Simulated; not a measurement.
# La2CoO4, PBE with spin-orbit coupling: a self-consistent calculation at fixed positions

Program: an electronic-structure code (development build), plane waves with its own PAW datasets. The cell is a known structure type with other elements put in, at an estimated volume. It was generated, and needn't be a real material.

## Input

Lengths are in Å, energies in eV and positions fractional. Keys for the starting density, mixing and convergence are left out.

```yaml
crystal:
  lattice:
    - [0.0, 3.986717, 0.0]
    - [3.986717, 0.0, 0.0]
    - [1.993358, 1.993358, -6.203744]
  atoms:
    - { symbol: La, position: [0.351, 0.351, 0.298] }
    - { symbol: La, position: [0.649, 0.649, 0.702] }
    - { symbol: Co, position: [0.0, 0.0, 0.0], spin: 3, spin_axis: [-0.38311, 0.90576, 0.1812] }
    - { symbol: O, position: [0.5, 0.0, 0.0] }
    - { symbol: O, position: [0.0, 0.5, 0.0] }
    - { symbol: O, position: [0.75, 0.25, 0.5] }
    - { symbol: O, position: [0.25, 0.75, 0.5] }
kpoints:
  mp_grid: { grid: [5, 5, 3], shift: [0.0, 0.0, 0.0] }
magnetization:
  noncollinear: true
  spin_orbit: true
scf:
  occupations: { method: fermi_dirac }
hamiltonian:
  pseudopotentials: { kind: paw_fr }
  xc: pbe
basis:
  ecutwfc: 420
```

## Result

- Free energy: -19915.4680 eV per cell, -2845.0669 eV per atom (its zero depends on the PAW datasets)
- Energy extrapolated to zero smearing: -19915.4182 eV per cell
- Valence electrons: 63
- k-points at the start of the run: 38
- Spin: spinor wavefunctions
- Total spin moment of the cell: about (-0.8, 1.9, 0.1) μB

Electrons near each atom are the smooth valence density's integral over a sphere (radii in Å: La 1.40, Co 1.39, O 0.95). The spheres may overlap, only waves up to 11 Å⁻¹ are summed, and the values aren't ionic charges. The spin moments are the program's own, under a smooth weight round each atom that overlaps its neighbours', so an atom can show some of a neighbour's spin and they needn't add up to the total.

| Atom | Electrons | Spin moment (x, y, z), μB |
|---|---|---|
| La 1 | 8.34 | 0.00, 0.00, 0.00 |
| La 2 | 8.34 | 0.00, 0.00, 0.00 |
| Co 3 | 16.73 | -0.69, 1.65, 0.04 |
| O 4 | 5.65 | -0.10, 0.23, 0.01 |
| O 5 | 5.65 | -0.10, 0.23, 0.01 |
| O 6 | 5.74 | 0.00, 0.00, 0.00 |
| O 7 | 5.74 | 0.00, 0.00, 0.00 |

Long-wave Fourier components of the smooth valence density, as its integral over the cell times exp(-iG·r), in electrons:

| h k l | d, Å | Re | Im |
|---|---|---|---|
| 0 0 1 | 6.204 | 10.4 | 0.00 |
| 0 1 0 | 3.796 | 7.03 | 0.00 |
| 1 0 0 | 3.796 | 7.03 | 0.00 |
| 0 1 1 | 3.796 | 7.03 | 0.00 |
| 1 0 1 | 3.796 | 7.03 | 0.00 |
| 0 0 2 | 3.102 | 24.0 | 0.00 |
| 0 1 -1 | 2.870 | 19.3 | 0.00 |
| 1 0 -1 | 2.870 | 19.3 | 0.00 |
| 0 1 2 | 2.870 | 19.3 | 0.00 |
| 1 0 2 | 2.870 | 19.3 | 0.00 |
| 1 -1 0 | 2.819 | 2.01 | 0.00 |
| 1 1 1 | 2.819 | 2.01 | 0.00 |
| 1 1 0 | 2.567 | 9.85 | 0.00 |
| 1 -1 1 | 2.567 | 9.85 | 0.00 |

This state isn't known to be the ground state.
